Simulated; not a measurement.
# F4Ge, r2SCAN0: a self-consistent calculation at fixed positions

Program: an electronic-structure code (development build), plane waves with its own PAW datasets. The cell is strained, with displaced atoms. It was generated, and needn't be a real material.

## Input

Lengths are in Å, energies in eV and positions fractional. Keys for the starting density, mixing and convergence are left out.

```yaml
crystal:
  lattice:
    - [-2.870409, 2.830402, 2.846033]
    - [2.777772, -2.786146, 2.709141]
    - [2.884756, 2.800493, -2.801778]
  atoms:
    - { symbol: F, position: [0.343381, 0.349623, 0.35288] }
    - { symbol: F, position: [0.650099, 0.993135, 0.994579] }
    - { symbol: F, position: [0.999242, 0.997015, 0.648371] }
    - { symbol: F, position: [0.004471, 0.638783, 0.000496] }
    - { symbol: Ge, position: [0.005947, 0.003715, 0.004863] }
kpoints:
  mp_grid: { grid: [3, 3, 3], shift: [0, 0, 0] }
magnetization:
  spin_polarized: false
scf:
  occupations: { method: fermi_dirac }
hamiltonian:
  pseudopotentials: { kind: paw }
  xc: r2scan0
basis:
  ecutwfc: 500
```

## Result

The hybrid ran on the mesh above. Its free energy and density were then corrected to a 5×5×5 mesh, by adding the change that an r2SCAN run showed between the two meshes.

- Free energy: -7540.1906 eV per cell, -1508.0381 eV per atom (its zero depends on the PAW datasets)
- Valence electrons: 42
- k-points at the start of the run: 14
- Spin: not polarised

Electrons near each atom are the smooth valence density's integral over a sphere (radii in Å: F 0.96, Ge 1.40). The spheres may overlap, only waves up to 11 Å⁻¹ are summed, and the values aren't ionic charges.

| Atom | Electrons |
|---|---|
| F 1 | 6.82 |
| F 2 | 6.78 |
| F 3 | 6.77 |
| F 4 | 6.77 |
| Ge 5 | 15.24 |

Long-wave Fourier components of the smooth valence density, as the integral over the cell of the density times exp(-iG·r), in electrons:

| h k l | d, Å | Re | Im |
|---|---|---|---|
| 1 0 -1 | 4.031 | 15.8 | 0.29 |
| 0 0 1 | 4.003 | 15.5 | -0.09 |
| 1 0 0 | 3.985 | 15.8 | -0.67 |
| 1 -1 0 | 3.981 | 15.3 | 0.54 |
| 0 1 -1 | 3.922 | 15.2 | -0.05 |
| 0 1 0 | 3.900 | 15.2 | -0.13 |
| 1 -1 -1 | 2.830 | -3.69 | 0.58 |
| 1 -1 1 | 2.815 | -3.55 | -0.09 |
| 1 1 -1 | 2.776 | -3.12 | -0.66 |
| 2 -1 -1 | 2.329 | 5.06 | -11.2 |
| 1 0 -2 | 2.325 | 5.97 | 12.1 |
| 2 -1 0 | 2.316 | 5.56 | -12.2 |
| 2 0 -1 | 2.315 | 6.13 | -12.7 |
| 0 1 -2 | 2.300 | 5.47 | 11.8 |

This state isn't known to be the ground state.
